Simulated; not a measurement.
# RbDyCs2F6, PBE: a self-consistent calculation at fixed positions

Program: an electronic-structure code (development build), plane waves with its own PAW datasets. The cell is strained, with displaced atoms. It was generated, and needn't be a real material.

## Input

Lengths are in Å, energies in eV and positions fractional. Keys for the starting density, mixing and convergence are left out.

```yaml
crystal:
  lattice:
    - [-0.08366, 4.693958, 4.834855]
    - [4.809302, 0.014018, 4.737177]
    - [4.821345, 4.608323, 0.001975]
  atoms:
    - { symbol: Rb, position: [0.507515, 0.495221, 0.496538] }
    - { symbol: Dy, position: [0.996955, 0.992386, 0.00085], spin: 5.0 }
    - { symbol: Cs, position: [0.247906, 0.246353, 0.255085] }
    - { symbol: Cs, position: [0.755302, 0.742529, 0.754356] }
    - { symbol: F, position: [0.770474, 0.24074, 0.21596] }
    - { symbol: F, position: [0.217404, 0.791445, 0.224059] }
    - { symbol: F, position: [0.22278, 0.77468, 0.769988] }
    - { symbol: F, position: [0.767123, 0.233637, 0.768606] }
    - { symbol: F, position: [0.218301, 0.228643, 0.776996] }
    - { symbol: F, position: [0.780203, 0.76235, 0.229494] }
kpoints:
  mp_grid: { grid: [3, 4, 4], shift: [0.5, 0.5, 0.5] }
magnetization:
  spin_polarized: true
scf:
  occupations: { method: fermi_dirac }
hamiltonian:
  pseudopotentials: { kind: paw }
  xc: pbe
basis:
  ecutwfc: 420
```

## Result

- Free energy: -30079.9254 eV per cell, -3007.9925 eV per atom (its zero depends on the PAW datasets)
- Energy extrapolated to zero smearing: -30079.8392 eV per cell
- Valence electrons: 89
- k-points at the start of the run: 24
- Spin: collinear
- Total spin moment of the cell: about 5.0 μB

Electrons near each atom are the smooth valence density's integral over a sphere (radii in Å: Rb 1.40, Dy 1.40, Cs 1.40, F 0.96). The spheres may overlap, only waves up to 11 Å⁻¹ are summed, and the values aren't ionic charges. The spin moments are the program's own, from other spheres that don't overlap.

| Atom | Electrons | Spin moment, μB |
|---|---|---|
| Rb 1 | 7.56 | 0.00 |
| Dy 2 | 18.08 | 4.80 |
| Cs 3 | 6.68 | 0.00 |
| Cs 4 | 6.68 | 0.00 |
| F 5 | 6.70 | 0.01 |
| F 6 | 6.74 | 0.02 |
| F 7 | 6.71 | 0.01 |
| F 8 | 6.73 | 0.01 |
| F 9 | 6.71 | 0.01 |
| F 10 | 6.72 | 0.01 |

Long-wave Fourier components of the smooth valence density, as its integral over the cell times exp(-iG·r), in electrons:

| h k l | d, Å | Re | Im |
|---|---|---|---|
| 1 0 0 | 5.599 | 16.8 | 0.80 |
| 1 1 1 | 5.471 | 14.9 | 1.01 |
| 0 0 1 | 5.463 | 15.9 | -0.12 |
| 0 1 0 | 5.448 | 14.9 | 0.32 |
| 0 1 1 | 4.856 | 24.7 | 0.37 |
| 1 1 0 | 4.784 | 24.8 | -0.49 |
| 1 0 1 | 4.643 | 24.8 | 0.26 |
| 1 0 -1 | 3.442 | 15.7 | 0.43 |
| 1 -1 0 | 3.381 | 15.2 | -3.57 |
| 1 2 1 | 3.375 | 14.6 | 0.75 |
| 2 1 1 | 3.367 | 15.1 | 0.58 |
| 1 1 2 | 3.331 | 14.7 | -0.32 |
| 0 1 -1 | 3.297 | 14.5 | 0.69 |
| 1 -1 -1 | 2.946 | 8.31 | 0.21 |

This state isn't known to be the ground state. An open f shell has many self-consistent states, and a run often ends in a higher one.
